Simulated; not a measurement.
# K4Ti2F12, PBE: a self-consistent calculation at fixed positions

Program: an electronic-structure code (development build), plane waves with its own PAW datasets. The cell is a slab in vacuum. It was generated, and needn't be a real material.

## Input

Lengths are in Å, energies in eV and positions fractional. Keys for the starting density, mixing and convergence are left out.

```yaml
crystal:
  lattice:
    - [5.907523, 0.0, 0.0]
    - [2.969212, 7.035577, 0.0]
    - [0.0, 0.0, 20.85036339]
  atoms:
    - { symbol: K, position: [0.855395, 0.315716, 0.45624704] }
    - { symbol: K, position: [0.077858, 0.851909, 0.62664027] }
    - { symbol: K, position: [0.502156, 0.967725, 0.46679562] }
    - { symbol: K, position: [0.763873, 0.491683, 0.63689853] }
    - { symbol: Ti, position: [0.176721, 0.640519, 0.462375] }
    - { symbol: Ti, position: [0.41259, 0.180126, 0.62854827] }
    - { symbol: F, position: [0.04941, 0.912564, 0.47860496] }
    - { symbol: F, position: [0.280886, 0.448104, 0.64420911] }
    - { symbol: F, position: [0.397536, 0.662694, 0.39716307] }
    - { symbol: F, position: [0.631766, 0.195028, 0.56780047] }
    - { symbol: F, position: [0.950804, 0.6569, 0.40026345] }
    - { symbol: F, position: [0.178597, 0.203732, 0.56551336] }
    - { symbol: F, position: [0.715227, 0.098466, 0.35847487] }
    - { symbol: F, position: [0.965622, 0.614769, 0.52745908] }
    - { symbol: F, position: [0.317612, 0.372939, 0.44694589] }
    - { symbol: F, position: [0.550248, 0.903106, 0.61254738] }
    - { symbol: F, position: [0.188674, 0.094115, 0.35579089] }
    - { symbol: F, position: [0.416983, 0.608773, 0.52401954] }
kpoints:
  mp_grid: { grid: [4, 3, 1], shift: [0.5, 0.0, 0.0] }
magnetization:
  spin_polarized: false
scf:
  occupations: { method: fermi_dirac }
hamiltonian:
  pseudopotentials: { kind: paw }
  xc: pbe
basis:
  ecutwfc: 420
efield:
  axis: 3
  dipole_correction: true
```

## Result

- Free energy: -20863.2852 eV per cell, -1159.0714 eV per atom (its zero depends on the PAW datasets)
- Energy extrapolated to zero smearing: -20863.0213 eV per cell
- Valence electrons: 144
- k-points at the start of the run: 6
- Spin: not polarised

Electrons near each atom are the smooth valence density's integral over a sphere (radii in Å: K 1.40, Ti 1.40, F 0.96). The spheres may overlap, only waves up to 11 Å⁻¹ are summed, and the values aren't ionic charges.

| Atom | Electrons |
|---|---|
| K 1 | 7.79 |
| K 2 | 7.78 |
| K 3 | 7.79 |
| K 4 | 7.78 |
| Ti 5 | 12.21 |
| Ti 6 | 11.61 |
| F 7 | 6.70 |
| F 8 | 6.69 |
| F 9 | 6.64 |
| F 10 | 6.68 |
| F 11 | 6.67 |
| F 12 | 6.68 |
| F 13 | 6.38 |
| F 14 | 6.72 |
| F 15 | 6.69 |
| F 16 | 6.68 |
| F 17 | 6.38 |
| F 18 | 6.73 |

Long-wave Fourier components of the smooth valence density, as its integral over the cell times exp(-iG·r), in electrons:

| h k l | d, Å | Re | Im |
|---|---|---|---|
| 0 0 1 | 20.850 | -118 | 9.66 |
| 0 0 2 | 10.425 | 57.7 | -10.1 |
| 0 1 0 | 7.036 | -2.89 | -1.05 |
| 0 0 3 | 6.950 | 0.73 | 0.18 |
| 0 1 1 | 6.666 | 10.3 | -5.44 |
| 0 1 -1 | 6.666 | -1.17 | 1.39 |
| 0 1 2 | 5.832 | -18.4 | 8.77 |
| 0 1 -2 | 5.832 | 2.26 | 7.87 |
| 1 1 0 | 5.451 | -3.72 | 19.8 |
| 1 0 0 | 5.443 | -2.78 | -21.4 |
| 1 1 1 | 5.274 | -1.06 | -25.9 |
| 1 1 -1 | 5.274 | 4.40 | -7.78 |
| 1 0 1 | 5.266 | 2.07 | 9.72 |
| 1 0 -1 | 5.266 | -0.70 | 26.9 |

This state isn't known to be the ground state.
